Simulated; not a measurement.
# Co2Ta, PBE0: a self-consistent calculation at fixed positions

Program: an electronic-structure code (development build), plane waves with its own PAW datasets. The cell is a known structure type with other elements put in, at an estimated volume. It was generated, and needn't be a real material.

## Input

Lengths are in Å, energies in eV and positions fractional. Keys for the starting density, mixing and convergence are left out.

```yaml
crystal:
  lattice:
    - [0.0, 3.19049785, 0.0]
    - [3.19049785, 0.0, 0.0]
    - [1.59524842, 1.59524842, -3.99823778]
  atoms:
    - { symbol: Co, position: [0.333, 0.333, 0.334], spin: 3.0 }
    - { symbol: Co, position: [0.667, 0.667, 0.666], spin: 3.0 }
    - { symbol: Ta, position: [0.0, 0.0, 0.0] }
kpoints:
  mp_grid: { grid: [6, 6, 5], shift: [0, 0, 0] }
magnetization:
  spin_polarized: true
scf:
  occupations: { method: fermi_dirac }
hamiltonian:
  pseudopotentials: { kind: paw }
  xc: pbe0
basis:
  ecutwfc: 420
```

## Result

- Free energy: -20179.3920 eV per cell, -6726.4640 eV per atom (its zero depends on the PAW datasets)
- Energy extrapolated to zero smearing: -20179.3881 eV per cell
- Valence electrons: 47
- k-points at the start of the run: 55
- Spin: collinear
- Total spin moment of the cell: about 3.0 μB

Electrons near each atom are the smooth valence density's integral over a sphere (radii in Å: Co 1.39, Ta 1.40). The spheres may overlap, only waves up to 11 Å⁻¹ are summed, and the values aren't ionic charges. The spin moments are the program's own, from other spheres that don't overlap.

| Atom | Electrons | Spin moment, μB |
|---|---|---|
| Co 1 | 16.93 | 1.75 |
| Co 2 | 16.93 | 1.75 |
| Ta 3 | 11.37 | -0.25 |

Long-wave Fourier components of the smooth valence density, as the integral over the cell of the density times exp(-iG·r), in electrons:

| h k l | d, Å | Re | Im |
|---|---|---|---|
| 0 0 1 | 3.998 | -5.66 | 0.00 |
| 0 1 0 | 2.963 | -6.11 | 0.00 |
| 0 1 1 | 2.963 | -6.11 | 0.00 |
| 1 0 0 | 2.963 | -6.11 | 0.00 |
| 1 0 1 | 2.963 | -6.11 | 0.00 |
| 1 1 1 | 2.256 | 25.3 | 0.00 |
| 1 -1 0 | 2.256 | 25.3 | 0.00 |
| 0 1 2 | 2.046 | 23.0 | 0.00 |
| 0 1 -1 | 2.046 | 23.0 | 0.00 |
| 1 0 2 | 2.046 | 23.0 | 0.00 |
| 1 0 -1 | 2.046 | 23.0 | 0.00 |
| 0 0 2 | 1.999 | -5.98 | 0.00 |
| 1 1 2 | 1.965 | -6.16 | 0.00 |
| 1 1 0 | 1.965 | -6.16 | 0.00 |

This state isn't known to be the ground state.
